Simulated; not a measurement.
# Ag, r2SCAN: a self-consistent calculation at fixed positions

Program: an electronic-structure code (development build), plane waves with its own PAW datasets. The system is an isolated atom, molecule or cluster in a periodic box.

## Input

Lengths are in Å, energies in eV and positions fractional. Keys for the starting density, mixing and convergence are left out.

```yaml
crystal:
  lattice:
    - [8.267747, 0.0, 0.0]
    - [0.0, 11.44328, 0.0]
    - [0.0, 0.0, 9.876766]
  atoms:
    - { symbol: Ag, position: [0.610736, 0.303339, 0.060841] }
kpoints:
  mp_grid: { grid: [1, 1, 1], shift: [0.0, 0.0, 0.0] }
magnetization:
  spin_polarized: false
scf:
  occupations: { method: fermi_dirac, width: 0.0174 }
  lower_state_search: "off"
hamiltonian:
  pseudopotentials: { kind: paw }
  xc: r2scan
basis:
  ecutwfc: 500
```

## Result

- Free energy: -7600.7440 eV per cell, -7600.7440 eV per atom (its zero depends on the PAW datasets)
- Energy extrapolated to zero smearing: -7600.7320 eV per cell
- Valence electrons: 19
- k-points at the start of the run: 1
- Spin: not polarised

Electrons near each atom are the smooth valence density's integral over a sphere (radii in Å: Ag 1.40). The spheres may overlap, only waves up to 11 Å⁻¹ are summed, and the values aren't ionic charges.

| Atom | Electrons |
|---|---|
| Ag 1 | 17.81 |

Long-wave Fourier components of the smooth valence density, as its integral over the cell times exp(-iG·r), in electrons:

| h k l | d, Å | Re | Im |
|---|---|---|---|
| 0 1 0 | 11.443 | -6.05 | -17.4 |
| 0 0 1 | 9.877 | 16.9 | -6.78 |
| 1 0 0 | 8.268 | -13.7 | 11.4 |
| 0 1 1 | 7.477 | -11.6 | -13.3 |
| 0 1 -1 | 7.477 | 0.83 | -17.6 |
| 1 1 0 | 6.702 | 14.9 | 8.90 |
| 1 -1 0 | 6.702 | -6.11 | -16.2 |
| 1 0 1 | 6.340 | -8.11 | 15.1 |
| 1 0 -1 | 6.340 | -16.3 | 5.28 |
| 0 2 0 | 5.722 | -13.1 | 10.4 |
| 1 1 1 | 5.545 | 16.4 | 2.61 |
| 1 1 -1 | 5.545 | 10.1 | 13.3 |
| 1 -1 1 | 5.545 | -11.3 | -12.3 |
| 1 -1 -1 | 5.545 | 0.36 | -16.6 |

This state isn't known to be the ground state.
